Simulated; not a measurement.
# C10Hf10, a composed functional: a self-consistent calculation at fixed positions

Program: an electronic-structure code (development build), plane waves with its own PAW datasets. The cell is a slab in vacuum. It was generated, and needn't be a real material.

## Input

Lengths are in Å, energies in eV and positions fractional. Keys for the starting density, mixing and convergence are left out.

```yaml
crystal:
  lattice:
    - [3.273804, 0.0, 0.0]
    - [1.641696, 2.92075, 0.0]
    - [0.0, 0.0, 41.93043901]
  atoms:
    - { symbol: C, position: [0.097008, 0.154456, 0.2027167] }
    - { symbol: C, position: [0.358143, 0.461602, 0.25730571] }
    - { symbol: C, position: [0.769369, 0.767945, 0.3288526] }
    - { symbol: C, position: [0.052502, 0.101672, 0.39081295] }
    - { symbol: C, position: [0.476051, 0.417774, 0.4504355] }
    - { symbol: C, position: [0.771783, 0.770911, 0.51792977] }
    - { symbol: C, position: [0.125433, 0.126553, 0.58659339] }
    - { symbol: C, position: [0.431856, 0.515969, 0.64309196] }
    - { symbol: C, position: [0.865275, 0.823893, 0.70802754] }
    - { symbol: C, position: [0.189622, 0.211305, 0.77406756] }
    - { symbol: Hf, position: [0.672135, 0.829108, 0.23041151] }
    - { symbol: Hf, position: [0.09272, 0.114513, 0.28892421] }
    - { symbol: Hf, position: [0.33397, 0.441401, 0.35626431] }
    - { symbol: Hf, position: [0.716409, 0.86838, 0.4262199] }
    - { symbol: Hf, position: [0.177489, 0.134002, 0.48511487] }
    - { symbol: Hf, position: [0.48857, 0.461264, 0.55469631] }
    - { symbol: Hf, position: [0.842189, 0.829006, 0.61497882] }
    - { symbol: Hf, position: [0.18078, 0.159373, 0.6743327] }
    - { symbol: Hf, position: [0.517157, 0.564586, 0.73802139] }
    - { symbol: Hf, position: [0.886039, 0.856209, 0.79728331] }
kpoints:
  mp_grid: { grid: [6, 6, 1], shift: [0.5, 0.0, 0.0] }
magnetization:
  spin_polarized: false
scf:
  occupations: { method: fermi_dirac }
  lower_state_search: "off"
hamiltonian:
  pseudopotentials: { kind: paw }
  xc: { exchange: { b88: 0.17, pbe: 0.83 }, correlation: lyp }
efield:
  axis: 3
  dipole_correction: true
basis:
  ecutwfc: 420
```

## Result

- Free energy: -159674.2704 eV per cell, -7983.7135 eV per atom (its zero depends on the PAW datasets)
- Energy extrapolated to zero smearing: -159674.1425 eV per cell
- Valence electrons: 300
- k-points at the start of the run: 18
- Spin: not polarised

Electrons near each atom are the smooth valence density's integral over a sphere (radii in Å: C 1.06, Hf 1.40). The spheres may overlap, only waves up to 11 Å⁻¹ are summed, and the values aren't ionic charges.

| Atom | Electrons |
|---|---|
| C 1 | 3.55 |
| C 2 | 4.03 |
| C 3 | 3.93 |
| C 4 | 3.80 |
| C 5 | 4.18 |
| C 6 | 3.82 |
| C 7 | 4.04 |
| C 8 | 4.07 |
| C 9 | 3.95 |
| C 10 | 4.05 |
| Hf 11 | 24.59 |
| Hf 12 | 24.13 |
| Hf 13 | 24.35 |
| Hf 14 | 24.60 |
| Hf 15 | 24.22 |
| Hf 16 | 24.13 |
| Hf 17 | 24.62 |
| Hf 18 | 24.26 |
| Hf 19 | 24.28 |
| Hf 20 | 24.32 |

Long-wave Fourier components of the smooth valence density, as its integral over the cell times exp(-iG·r), in electrons:

| h k l | d, Å | Re | Im |
|---|---|---|---|
| 0 0 1 | 41.930 | -136 | 12.7 |
| 0 0 2 | 20.965 | -59.3 | 2.52 |
| 0 0 3 | 13.977 | 16.3 | -1.05 |
| 0 0 4 | 10.483 | 39.8 | -7.45 |
| 0 0 5 | 8.386 | 18.6 | -13.1 |
| 0 0 6 | 6.988 | -23.3 | 16.6 |
| 0 0 7 | 5.990 | -20.9 | 5.36 |
| 0 0 8 | 5.241 | -1.08 | 5.58 |
| 0 0 9 | 4.659 | 23.3 | -20.0 |
| 0 0 10 | 4.193 | -0.54 | -3.49 |
| 0 0 11 | 3.812 | 4.48 | 5.72 |
| 0 0 12 | 3.494 | -13.0 | 11.8 |
| 0 0 13 | 3.225 | -20.3 | 13.8 |
| 0 0 14 | 2.995 | 31.6 | -7.65 |

This state isn't known to be the ground state.
